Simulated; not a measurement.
# FCuGa3, PBE: a self-consistent calculation at fixed positions

Program: an electronic-structure code (development build), plane waves with its own PAW datasets. The cell is a known structure type with other elements put in, then strained and with its atoms displaced. It was generated, and needn't be a real material.

## Input

Lengths are in Å, energies in eV and positions fractional. Keys for the starting density, mixing and convergence are left out.

```yaml
crystal:
  lattice:
    - [-0.018727, 4.033427, 0.012653]
    - [3.84223, -0.018727, -0.017114]
    - [1.932943, 1.991683, -4.9699]
  atoms:
    - { symbol: F, position: [0.573982, 0.529244, 0.886176] }
    - { symbol: Cu, position: [0.199712, 0.167942, 0.630081] }
    - { symbol: Ga, position: [0.930552, 0.981126, 0.081795] }
    - { symbol: Ga, position: [0.833004, 0.330876, 0.373302] }
    - { symbol: Ga, position: [0.334742, 0.802797, 0.358089] }
kpoints:
  mp_grid: { grid: [5, 5, 4], shift: [0.0, 0.0, 0.0] }
magnetization:
  spin_polarized: false
scf:
  occupations: { method: fermi_dirac }
  lower_state_search: "off"
hamiltonian:
  pseudopotentials: { kind: paw }
  xc: pbe
basis:
  ecutwfc: 420
```

## Result

- Free energy: -18780.0494 eV per cell, -3756.0099 eV per atom (its zero depends on the PAW datasets)
- Energy extrapolated to zero smearing: -18780.0245 eV per cell
- Valence electrons: 65
- k-points at the start of the run: 51
- Spin: not polarised

Electrons near each atom are the smooth valence density's integral over a sphere (radii in Å: F 0.96, Cu 1.40, Ga 1.40). The spheres may overlap, only waves up to 11 Å⁻¹ are summed, and the values aren't ionic charges.

| Atom | Electrons |
|---|---|
| F 1 | 6.58 |
| Cu 2 | 18.74 |
| Ga 3 | 12.30 |
| Ga 4 | 12.20 |
| Ga 5 | 12.22 |

Long-wave Fourier components of the smooth valence density, as its integral over the cell times exp(-iG·r), in electrons:

| h k l | d, Å | Re | Im |
|---|---|---|---|
| 0 0 1 | 4.968 | -11.8 | -5.33 |
| 1 0 0 | 3.745 | 8.52 | -8.01 |
| 1 0 1 | 3.729 | 10.9 | 11.3 |
| 0 1 1 | 3.594 | 11.0 | 9.17 |
| 0 1 0 | 3.573 | 10.0 | -10.6 |
| 1 -1 0 | 2.795 | 10.0 | 0.34 |
| 1 1 1 | 2.769 | 10.9 | 2.67 |
| 1 0 -1 | 2.567 | -9.13 | 16.2 |
| 1 0 2 | 2.552 | -8.36 | -10.8 |
| 0 1 2 | 2.519 | -9.40 | -19.8 |
| 0 1 -1 | 2.498 | -9.15 | 11.2 |
| 0 0 2 | 2.484 | 2.08 | 0.96 |
| 1 -1 -1 | 2.447 | 6.54 | -18.6 |
| 1 -1 1 | 2.425 | 17.1 | 22.2 |

This state isn't known to be the ground state.
